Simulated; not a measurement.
# CoSmNi2Te2Zn, PBE: a self-consistent calculation at fixed positions

Program: an electronic-structure code (development build), plane waves with its own PAW datasets. The cell is a stack of two films. It was generated, and needn't be a real material.

## Input

Lengths are in Å, energies in eV and positions fractional. Keys for the starting density, mixing and convergence are left out.

```yaml
crystal:
  lattice:
    - [3.656667, 0.038906, 0.040401]
    - [0.038906, 3.498359, -0.025116]
    - [0.140787, -0.087523, 11.945681]
  atoms:
    - { symbol: Co, position: [0.094568, 0.087442, 0.199268] }
    - { symbol: Sm, position: [0.598721, 0.592252, 0.063634] }
    - { symbol: Ni, position: [0.984417, 0.469509, 0.369556] }
    - { symbol: Ni, position: [0.522909, 0.007486, 0.696056] }
    - { symbol: Te, position: [0.512996, 0.472823, 0.552419] }
    - { symbol: Te, position: [0.035778, 0.000223, 0.54234] }
    - { symbol: Zn, position: [0.072214, 0.482896, 0.864342] }
kpoints:
  mp_grid: { grid: [5, 5, 2], shift: [0.0, 0.0, 0.5] }
magnetization:
  spin_polarized: false
scf:
  occupations: { method: fermi_dirac }
  lower_state_search: "off"
hamiltonian:
  pseudopotentials: { kind: paw }
  xc: pbe
basis:
  ecutwfc: 420
```

## Result

- Free energy: -42314.7796 eV per cell, -6044.9685 eV per atom (its zero depends on the PAW datasets)
- Energy extrapolated to zero smearing: -42314.3222 eV per cell
- Valence electrons: 113
- k-points at the start of the run: 25
- Spin: not polarised

Electrons near each atom are the smooth valence density's integral over a sphere (radii in Å: Co 1.39, Sm 1.40, Ni 1.38, Te 1.40, Zn 1.40). The spheres may overlap, only waves up to 11 Å⁻¹ are summed, and the values aren't ionic charges.

| Atom | Electrons |
|---|---|
| Co 1 | 16.22 |
| Sm 2 | 13.71 |
| Ni 3 | 17.35 |
| Ni 4 | 17.70 |
| Te 5 | 14.88 |
| Te 6 | 14.84 |
| Zn 7 | 10.94 |

Long-wave Fourier components of the smooth valence density, as its integral over the cell times exp(-iG·r), in electrons:

| h k l | d, Å | Re | Im |
|---|---|---|---|
| 0 0 1 | 11.942 | -20.3 | -0.24 |
| 0 0 2 | 5.971 | 3.56 | -17.2 |
| 0 0 3 | 3.981 | -5.20 | 3.49 |
| 1 0 0 | 3.655 | 11.3 | -3.82 |
| 1 0 1 | 3.518 | -5.99 | -26.2 |
| 0 1 0 | 3.498 | -5.39 | -7.92 |
| 1 0 -1 | 3.473 | -0.89 | 26.1 |
| 0 1 -1 | 3.370 | -0.56 | -3.13 |
| 0 1 1 | 3.343 | -9.77 | 14.6 |
| 1 0 2 | 3.150 | -1.80 | 37.2 |
| 1 0 -2 | 3.086 | -6.64 | -23.0 |
| 0 1 -2 | 3.038 | -23.2 | 38.8 |
| 0 1 2 | 2.998 | -19.9 | -22.4 |
| 0 0 4 | 2.986 | -8.63 | -4.51 |

This state isn't known to be the ground state.
